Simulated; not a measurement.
# Sb3Ta, PBE with spin-orbit coupling: a self-consistent calculation at fixed positions

Program: an electronic-structure code (development build), plane waves with its own PAW datasets. The cell is a known structure type with other elements put in, at an estimated volume. It was generated, and needn't be a real material.

## Input

Lengths are in Å, energies in eV and positions fractional. Keys for the starting density, mixing and convergence are left out.

```yaml
crystal:
  lattice:
    - [0.0, 4.567988, 0.0]
    - [4.567988, 0.0, 0.0]
    - [2.283994, 2.283994, -4.696316]
  atoms:
    - { symbol: Sb, position: [0.75, 0.25, 0.5] }
    - { symbol: Sb, position: [0.25, 0.75, 0.5] }
    - { symbol: Ta, position: [0.0, 0.0, 0.0] }
    - { symbol: Sb, position: [0.5, 0.5, 0.0] }
kpoints:
  mp_grid: { grid: [5, 5, 4], shift: [0.0, 0.0, 0.0] }
magnetization:
  noncollinear: true
  spin_orbit: true
scf:
  occupations: { method: fermi_dirac, width: 0.0157 }
hamiltonian:
  pseudopotentials: { kind: paw_fr }
  xc: pbe
basis:
  ecutwfc: 420
```

## Result

- Free energy: -29413.2698 eV per cell, -7353.3174 eV per atom (its zero depends on the PAW datasets)
- Energy extrapolated to zero smearing: -29413.2667 eV per cell
- Valence electrons: 58
- k-points at the start of the run: 33
- Spin: spinor wavefunctions, with every site's spin moment under 0.01 μB

Electrons near each atom are the smooth valence density's integral over a sphere (radii in Å: Sb 1.40, Ta 1.40). The spheres may overlap, only waves up to 11 Å⁻¹ are summed, and the values aren't ionic charges.

| Atom | Electrons |
|---|---|
| Sb 1 | 13.03 |
| Sb 2 | 13.03 |
| Ta 3 | 10.82 |
| Sb 4 | 13.06 |

Long-wave Fourier components of the smooth valence density, as its integral over the cell times exp(-iG·r), in electrons:

| h k l | d, Å | Re | Im |
|---|---|---|---|
| 0 0 1 | 4.696 | -2.17 | 0.00 |
| 0 1 0 | 4.108 | -2.26 | 0.00 |
| 0 1 1 | 4.108 | -2.26 | 0.00 |
| 1 0 0 | 4.108 | -2.26 | 0.00 |
| 1 0 1 | 4.108 | -2.26 | 0.00 |
| 1 1 1 | 3.230 | -2.35 | 0.00 |
| 1 -1 0 | 3.230 | -2.37 | 0.00 |
| 1 1 0 | 2.661 | 29.4 | 0.00 |
| 1 1 2 | 2.661 | 29.4 | 0.00 |
| 1 -1 1 | 2.661 | 29.4 | 0.00 |
| 1 -1 -1 | 2.661 | 29.4 | 0.00 |
| 0 1 2 | 2.583 | -2.48 | 0.00 |
| 0 1 -1 | 2.583 | -2.50 | 0.00 |
| 1 0 2 | 2.583 | -2.48 | 0.00 |

A later search on this cell and these settings reached a state 1.5 meV per atom lower, so the state above isn't the ground state.
